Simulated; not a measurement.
# Se4Nd2Na2, PBE: a self-consistent calculation at fixed positions

Program: an electronic-structure code (development build), plane waves with its own PAW datasets. The cell is a known structure type with other elements put in, then strained and with its atoms displaced. It was generated, and needn't be a real material.

## Input

Lengths are in Å, energies in eV and positions fractional. Keys for the starting density, mixing and convergence are left out.

```yaml
crystal:
  lattice:
    - [1.773556, 3.043313, -0.010556]
    - [-1.906708, 3.120188, 0.083577]
    - [-0.416126, 0.186368, 15.668514]
  atoms:
    - { symbol: Se, position: [0.343096, 0.320144, 0.146568] }
    - { symbol: Se, position: [0.667909, 0.653348, 0.647096] }
    - { symbol: Se, position: [0.31921, 0.363359, 0.357279] }
    - { symbol: Se, position: [0.68399, 0.665328, 0.862432] }
    - { symbol: Nd, position: [0.033153, 0.006542, 0.251112] }
    - { symbol: Nd, position: [0.957559, 0.015348, 0.747884] }
    - { symbol: Na, position: [0.998128, 0.985542, 0.999628] }
    - { symbol: Na, position: [0.01302, 0.991233, 0.50221] }
kpoints:
  mp_grid: { grid: [6, 6, 2], shift: [0.5, 0.0, 0.0] }
magnetization:
  spin_polarized: false
scf:
  occupations: { method: fermi_dirac }
  lower_state_search: "off"
hamiltonian:
  pseudopotentials: { kind: paw }
  xc: pbe
basis:
  ecutwfc: 420
```

## Result

- Free energy: -39516.3836 eV per cell, -4939.5479 eV per atom (its zero depends on the PAW datasets)
- Energy extrapolated to zero smearing: -39515.8771 eV per cell
- Valence electrons: 110
- k-points at the start of the run: 36
- Spin: not polarised

Electrons near each atom are the smooth valence density's integral over a sphere (radii in Å: Se 1.40, Nd 1.40, Na 1.40). The spheres may overlap, only waves up to 11 Å⁻¹ are summed, and the values aren't ionic charges.

| Atom | Electrons |
|---|---|
| Se 1 | 15.36 |
| Se 2 | 15.38 |
| Se 3 | 15.31 |
| Se 4 | 15.25 |
| Nd 5 | 11.99 |
| Nd 6 | 11.95 |
| Na 7 | 8.26 |
| Na 8 | 8.26 |

Long-wave Fourier components of the smooth valence density, as the integral over the cell of the density times exp(-iG·r), in electrons:

| h k l | d, Å | Re | Im |
|---|---|---|---|
| 0 0 1 | 15.650 | 0.17 | -0.15 |
| 0 0 2 | 7.825 | -21.6 | 0.25 |
| 0 0 3 | 5.217 | 1.36 | 1.47 |
| 0 0 4 | 3.913 | -13.4 | 3.75 |
| 0 1 0 | 3.215 | 3.22 | 0.25 |
| 0 1 1 | 3.184 | -27.8 | 0.32 |
| 0 0 5 | 3.130 | -2.61 | 1.07 |
| 0 1 -1 | 3.114 | 30.8 | -0.04 |
| 1 0 0 | 3.099 | 5.88 | 0.43 |
| 1 1 0 | 3.079 | 5.00 | 0.57 |
| 1 0 -1 | 3.059 | 33.4 | 1.31 |
| 0 1 2 | 3.034 | 3.29 | 0.23 |
| 1 1 1 | 3.034 | 25.2 | 0.07 |
| 1 0 1 | 3.022 | -34.1 | 2.85 |

This state isn't known to be the ground state. Spin polarisation was switched off, and a magnetic state may lie much lower.
